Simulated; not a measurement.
# NaLi5Sn4, PBEsol: a self-consistent calculation at fixed positions

Program: an electronic-structure code (development build), plane waves with its own PAW datasets. The cell is strained, with displaced atoms. It was generated, and needn't be a real material.

## Input

Lengths are in Å, energies in eV and positions fractional. Keys for the starting density, mixing and convergence are left out.

```yaml
crystal:
  lattice:
    - [4.611065, -0.02635, 0.013745]
    - [-2.328352, 3.970773, -0.064972]
    - [-2.282283, 1.181771, 10.248733]
  atoms:
    - { symbol: Na, position: [0.533867, 0.571099, 0.491407] }
    - { symbol: Li, position: [0.570631, 0.470653, 0.765826] }
    - { symbol: Li, position: [0.007639, 0.110538, 0.815353] }
    - { symbol: Sn, position: [0.743854, 0.179061, 0.278364] }
    - { symbol: Sn, position: [0.707245, 0.315141, 0.054406] }
    - { symbol: Li, position: [0.838578, 0.179887, 0.558921] }
    - { symbol: Sn, position: [0.17843, 0.74252, 0.671501] }
    - { symbol: Li, position: [0.045765, 0.865034, 0.183377] }
    - { symbol: Sn, position: [0.251517, 0.618677, 0.944017] }
    - { symbol: Li, position: [0.119662, 0.888153, 0.412245] }
kpoints:
  mp_grid: { grid: [5, 5, 2], shift: [0.0, 0.5, 0.0] }
magnetization:
  spin_polarized: false
scf:
  occupations: { method: fermi_dirac }
  lower_state_search: "off"
hamiltonian:
  pseudopotentials: { kind: paw }
  xc: pbesol
basis:
  ecutwfc: 420
```

## Result

- Free energy: -26289.7483 eV per cell, -2628.9748 eV per atom (its zero depends on the PAW datasets)
- Energy extrapolated to zero smearing: -26289.7153 eV per cell
- Valence electrons: 80
- k-points at the start of the run: 26
- Spin: not polarised

Electrons near each atom are the smooth valence density's integral over a sphere (radii in Å: Na 1.40, Li 1.40, Sn 1.40). The spheres may overlap, only waves up to 11 Å⁻¹ are summed, and the values aren't ionic charges.

| Atom | Electrons |
|---|---|
| Na 1 | 8.42 |
| Li 2 | 2.84 |
| Li 3 | 2.81 |
| Sn 4 | 12.58 |
| Sn 5 | 12.63 |
| Li 6 | 2.80 |
| Sn 7 | 12.46 |
| Li 8 | 2.79 |
| Sn 9 | 12.43 |
| Li 10 | 2.81 |

Long-wave Fourier components of the smooth valence density, as its integral over the cell times exp(-iG·r), in electrons:

| h k l | d, Å | Re | Im |
|---|---|---|---|
| 0 0 1 | 10.271 | 5.10 | 0.62 |
| 0 0 2 | 5.136 | 5.37 | -3.57 |
| 1 -1 -1 | 3.960 | -12.0 | -2.49 |
| 0 1 0 | 3.938 | -10.6 | 1.06 |
| 1 0 0 | 3.927 | -0.96 | 2.71 |
| 1 -1 0 | 3.894 | -22.1 | 0.66 |
| 1 0 -1 | 3.848 | -19.7 | -3.19 |
| 0 1 1 | 3.805 | -23.5 | -15.5 |
| 0 1 -1 | 3.562 | 11.9 | -0.04 |
| 1 -1 -2 | 3.524 | 16.9 | -4.44 |
| 1 0 1 | 3.511 | 21.8 | 2.89 |
| 0 0 3 | 3.424 | 11.2 | 4.02 |
| 1 -1 1 | 3.388 | -12.3 | 2.61 |
| 1 0 -2 | 3.349 | -12.9 | 0.04 |

This state isn't known to be the ground state.
